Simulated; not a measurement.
# Mn4Si4, r2SCAN: a self-consistent calculation at fixed positions

Program: an electronic-structure code (development build), plane waves with its own PAW datasets. The cell matches entry 9013970 of the Crystallography Open Database, at 0.994 times its volume per atom.

## Input

Lengths are in Å, energies in eV and positions fractional. Keys for the starting density, mixing and convergence are left out.

```yaml
crystal:
  lattice:
    - [4.54727292, 0.0, 0.0]
    - [0.0, 4.54727292, 0.0]
    - [0.0, 0.0, 4.54727292]
  atoms:
    - { symbol: Mn, position: [0.1395, 0.1395, 0.1395] }
    - { symbol: Mn, position: [0.3605, 0.8605, 0.6395] }
    - { symbol: Mn, position: [0.6395, 0.3605, 0.8605] }
    - { symbol: Mn, position: [0.8605, 0.6395, 0.3605] }
    - { symbol: Si, position: [0.8474, 0.8474, 0.8474] }
    - { symbol: Si, position: [0.6526, 0.1526, 0.3474] }
    - { symbol: Si, position: [0.3474, 0.6526, 0.1526] }
    - { symbol: Si, position: [0.1526, 0.3474, 0.6526] }
kpoints:
  mp_grid: { grid: [4, 4, 4], shift: [0.0, 0.0, 0.0] }
magnetization:
  spin_polarized: true
scf:
  occupations: { method: fermi_dirac }
hamiltonian:
  pseudopotentials: { kind: paw }
  xc: r2scan
basis:
  ecutwfc: 500
```

## Result

- Free energy: -18174.9665 eV per cell, -2271.8708 eV per atom (its zero depends on the PAW datasets)
- Energy extrapolated to zero smearing: -18174.9253 eV per cell
- Valence electrons: 76
- k-points at the start of the run: 11
- Spin: collinear
- Total spin moment of the cell: about 8.0 μB

Electrons near each atom are the smooth valence density's integral over a sphere (radii in Å: Mn 1.40, Si 1.40). The spheres may overlap, only waves up to 11 Å⁻¹ are summed, and the values aren't ionic charges. The spin moments are the program's own, from other spheres that don't overlap.

| Atom | Electrons | Spin moment, μB |
|---|---|---|
| Mn 1 | 15.14 | 2.16 |
| Mn 2 | 15.14 | 2.16 |
| Mn 3 | 15.14 | 2.16 |
| Mn 4 | 15.14 | 2.16 |
| Si 5 | 3.91 | -0.13 |
| Si 6 | 3.91 | -0.13 |
| Si 7 | 3.91 | -0.13 |
| Si 8 | 3.91 | -0.13 |

Long-wave Fourier components of the smooth valence density, as its integral over the cell times exp(-iG·r), in electrons:

| h k l | d, Å | Re | Im |
|---|---|---|---|
| 0 1 1 | 3.215 | 0.00 | -19.0 |
| 0 1 -1 | 3.215 | 0.00 | -19.0 |
| 1 0 1 | 3.215 | 0.00 | -19.0 |
| 1 0 -1 | 3.215 | 0.00 | 19.0 |
| 1 1 0 | 3.215 | 0.00 | -19.0 |
| 1 -1 0 | 3.215 | 0.00 | -19.0 |
| 1 1 1 | 2.625 | 10.5 | 15.8 |
| 1 1 -1 | 2.625 | 10.5 | -15.8 |
| 1 -1 1 | 2.625 | 10.5 | -15.8 |
| 1 -1 -1 | 2.625 | 10.5 | 15.8 |
| 0 0 2 | 2.274 | -6.44 | 0.00 |
| 0 2 0 | 2.274 | -6.44 | 0.00 |
| 2 0 0 | 2.274 | -6.44 | 0.00 |
| 0 1 2 | 2.034 | 0.00 | -18.9 |

This state isn't known to be the ground state.
